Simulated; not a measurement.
# Ge2Rh2Yb, RPBE with spin-orbit coupling: a self-consistent calculation at fixed positions

Program: an electronic-structure code (development build), plane waves with its own PAW datasets. The cell is a crystal's, with a point defect. It was generated, and needn't be a real material.

## Input

Lengths are in Å, energies in eV and positions fractional. Keys for the starting density, mixing and convergence are left out.

```yaml
crystal:
  lattice:
    - [-0.045639, 3.979538, -0.061697]
    - [3.840662, -0.045639, 0.027518]
    - [1.863419, 2.043388, -5.004031]
  atoms:
    - { symbol: Ge, position: [0.376548, 0.371233, 0.255078] }
    - { symbol: Rh, position: [0.620879, 0.630897, 0.746979] }
    - { symbol: Yb, position: [0.001044, 0.021098, 0.988458] }
    - { symbol: Ge, position: [0.758945, 0.281397, 0.492421] }
    - { symbol: Rh, position: [0.254452, 0.757301, 0.485348] }
kpoints:
  mp_grid: { grid: [5, 5, 4], shift: [0.5, 0.0, 0.0] }
magnetization:
  noncollinear: true
  spin_orbit: true
scf:
  occupations: { method: fermi_dirac }
hamiltonian:
  pseudopotentials: { kind: paw_fr }
  xc: rpbe
basis:
  ecutwfc: 420
```

## Result

- Free energy: -35248.6334 eV per cell, -7049.7267 eV per atom (its zero depends on the PAW datasets)
- Energy extrapolated to zero smearing: -35248.5461 eV per cell
- Valence electrons: 86
- k-points at the start of the run: 51
- Spin: spinor wavefunctions, with every site's spin moment under 0.01 μB

Electrons near each atom are the smooth valence density's integral over a sphere (radii in Å: Ge 1.40, Rh 1.40, Yb 1.40). The spheres may overlap, only waves up to 11 Å⁻¹ are summed, and the values aren't ionic charges.

| Atom | Electrons |
|---|---|
| Ge 1 | 13.93 |
| Rh 2 | 16.95 |
| Yb 3 | 22.15 |
| Ge 4 | 13.79 |
| Rh 5 | 16.99 |

Long-wave Fourier components of the smooth valence density, as its integral over the cell times exp(-iG·r), in electrons:

| h k l | d, Å | Re | Im |
|---|---|---|---|
| 0 0 1 | 4.985 | -6.39 | 1.89 |
| 1 0 1 | 3.734 | 1.64 | 1.64 |
| 1 0 0 | 3.656 | 1.79 | -0.79 |
| 0 1 0 | 3.599 | 0.69 | 0.72 |
| 0 1 1 | 3.567 | 3.90 | -3.74 |
| 1 -1 0 | 2.795 | 15.6 | 0.81 |
| 1 1 1 | 2.731 | 15.5 | 0.59 |
| 1 0 2 | 2.589 | 29.7 | 1.27 |
| 0 1 -1 | 2.530 | 28.4 | -3.27 |
| 1 0 -1 | 2.513 | 27.4 | -0.34 |
| 0 1 2 | 2.496 | 25.0 | 0.00 |
| 0 0 2 | 2.492 | 14.1 | 4.83 |
| 1 -1 1 | 2.471 | 30.0 | 5.71 |
| 1 1 2 | 2.407 | 30.2 | -0.07 |

This state isn't known to be the ground state.
